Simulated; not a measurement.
# SeBi2O2, a composed functional: a self-consistent calculation at fixed positions

Program: an electronic-structure code (development build), plane waves with its own PAW datasets. The cell is a known structure type with other elements put in, at an estimated volume, with no exact symmetry. It was generated, and needn't be a real material.

## Input

Lengths are in Å, energies in eV and positions fractional. Keys for the starting density, mixing and convergence are left out.

```yaml
crystal:
  lattice:
    - [0.09262259, 4.01546432, -0.1181996]
    - [3.93042022, 0.09262259, 0.05332953]
    - [1.92782754, 2.23954508, -6.62348245]
  atoms:
    - { symbol: Se, position: [0.009119, 0.994584, 0.002415] }
    - { symbol: Bi, position: [0.365327, 0.339358, 0.287881] }
    - { symbol: Bi, position: [0.635613, 0.645114, 0.711603] }
    - { symbol: O, position: [0.501792, 0.994067, 0.001343] }
    - { symbol: O, position: [0.996181, 0.496517, 0.993981] }
kpoints:
  mp_grid: { grid: [5, 5, 3], shift: [0.5, 0.0, 0.5] }
magnetization:
  spin_polarized: false
scf:
  occupations: { method: cold, width: 0.2408 }
  lower_state_search: "off"
hamiltonian:
  pseudopotentials: { kind: paw }
  xc:
    exchange: { pbe: { weight: 1.0, kappa: 1.14, mu: 0.2017 } }
    correlation: pbe
basis:
  ecutwfc: 420
```

## Result

- Free energy: -31338.1754 eV per cell, -6267.6351 eV per atom (its zero depends on the PAW datasets)
- Energy extrapolated to zero smearing: -31338.1758 eV per cell
- Valence electrons: 58
- k-points at the start of the run: 38
- Spin: not polarised

Electrons near each atom are the smooth valence density's integral over a sphere (radii in Å: Se 1.40, Bi 1.40, O 0.95). The spheres may overlap, only waves up to 11 Å⁻¹ are summed, and the values aren't ionic charges.

| Atom | Electrons |
|---|---|
| Se 1 | 15.41 |
| Bi 2 | 12.55 |
| Bi 3 | 12.54 |
| O 4 | 5.63 |
| O 5 | 5.66 |

Long-wave Fourier components of the smooth valence density, as the integral over the cell of the density times exp(-iG·r), in electrons:

| h k l | d, Å | Re | Im |
|---|---|---|---|
| 0 0 1 | 6.581 | 19.6 | -0.07 |
| 1 0 1 | 3.897 | 1.12 | -0.47 |
| 0 1 0 | 3.792 | 1.23 | -0.05 |
| 1 0 0 | 3.772 | -0.49 | -0.48 |
| 0 1 1 | 3.733 | -0.39 | -0.55 |
| 0 0 2 | 3.290 | 5.29 | -0.11 |
| 1 0 2 | 3.049 | 25.5 | -0.36 |
| 0 1 -1 | 2.968 | 24.9 | 1.47 |
| 0 1 2 | 2.885 | 23.7 | 0.40 |
| 1 0 -1 | 2.876 | 23.6 | -0.53 |
| 1 1 1 | 2.874 | 16.8 | -0.13 |
| 1 -1 0 | 2.740 | 15.8 | -1.46 |
| 1 1 2 | 2.654 | -1.35 | -1.21 |
| 1 1 0 | 2.613 | -1.30 | -0.65 |

This state isn't known to be the ground state.
